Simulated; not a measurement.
# MnBa2TeO6, PBE +U: a self-consistent calculation at fixed positions

Program: an electronic-structure code (development build), plane waves with its own PAW datasets. The cell is strained, with displaced atoms. It was generated, and needn't be a real material.

## Input

Lengths are in Å, energies in eV and positions fractional. Keys for the starting density, mixing and convergence are left out.

```yaml
crystal:
  lattice:
    - [3.078838, 1.679354, 4.843996]
    - [-2.949579, 1.575864, 4.801416]
    - [-0.024995, -3.423926, 4.882369]
  atoms:
    - { symbol: Mn, position: [0.988868, 0.003205, 0.00341] }
    - { symbol: Ba, position: [0.266663, 0.262762, 0.229251] }
    - { symbol: Ba, position: [0.748038, 0.754784, 0.765099] }
    - { symbol: Te, position: [0.481687, 0.491763, 0.476368] }
    - { symbol: O, position: [0.745157, 0.739979, 0.258222] }
    - { symbol: O, position: [0.262989, 0.713801, 0.737322] }
    - { symbol: O, position: [0.722345, 0.266422, 0.748858] }
    - { symbol: O, position: [0.734975, 0.285955, 0.244265] }
    - { symbol: O, position: [0.291662, 0.239339, 0.737071] }
    - { symbol: O, position: [0.308185, 0.710173, 0.248019] }
kpoints:
  mp_grid: { grid: [4, 4, 4], shift: [0.5, 0.0, 0.0] }
magnetization:
  spin_polarized: true
scf:
  occupations: { method: fermi_dirac }
hamiltonian:
  pseudopotentials: { kind: paw }
  xc: pbe
  hubbard:
    projectors: all-electron-ortho-atomic
    sites: [{ species: Mn, l: d, u_eff: 2.08 }]
basis:
  ecutwfc: 420
```

## Result

- Free energy: -26185.0288 eV per cell, -2618.5029 eV per atom (its zero depends on the PAW datasets)
- Energy extrapolated to zero smearing: -26185.0282 eV per cell
- Valence electrons: 87
- k-points at the start of the run: 32
- Spin: collinear
- Total spin moment of the cell: about 5.0 μB

Electrons near each atom are the smooth valence density's integral over a sphere (radii in Å: Mn 1.40, Ba 1.40, Te 1.40, O 0.95). The spheres may overlap, only waves up to 11 Å⁻¹ are summed, and the values aren't ionic charges. The spin moments are the program's own, from other spheres that don't overlap.

| Atom | Electrons | Spin moment, μB |
|---|---|---|
| Mn 1 | 13.96 | 4.07 |
| Ba 2 | 7.37 | 0.00 |
| Ba 3 | 7.38 | 0.00 |
| Te 4 | 15.61 | 0.01 |
| O 5 | 5.65 | 0.05 |
| O 6 | 5.64 | 0.03 |
| O 7 | 5.61 | 0.05 |
| O 8 | 5.76 | 0.03 |
| O 9 | 5.79 | 0.03 |
| O 10 | 5.92 | 0.02 |

Eigenvalues of the Hubbard occupation matrices (spin up; spin down):

- Mn 1 3d: 0.97 0.98 1.00 1.00 1.00; 0.04 0.05 0.05 0.08 0.10

Long-wave Fourier components of the smooth valence density, as the integral over the cell of the density times exp(-iG·r), in electrons:

| h k l | d, Å | Re | Im |
|---|---|---|---|
| 1 0 0 | 4.943 | -5.97 | 0.10 |
| 1 1 1 | 4.841 | -3.09 | -3.25 |
| 0 0 1 | 4.804 | 0.89 | -1.97 |
| 0 1 0 | 4.772 | -4.37 | -0.99 |
| 0 1 1 | 4.256 | 22.9 | 3.32 |
| 1 0 1 | 4.220 | 22.9 | 4.40 |
| 1 1 0 | 4.100 | 22.8 | 3.94 |
| 1 -1 0 | 3.013 | 18.4 | 1.31 |
| 2 1 1 | 2.988 | 17.1 | 6.87 |
| 1 0 -1 | 2.983 | 16.9 | 0.91 |
| 1 1 2 | 2.982 | 16.2 | 2.43 |
| 1 2 1 | 2.923 | 16.7 | 2.14 |
| 0 1 -1 | 2.895 | 16.3 | -2.81 |
| 1 -1 -1 | 2.586 | -0.42 | 2.47 |

This state isn't known to be the ground state.
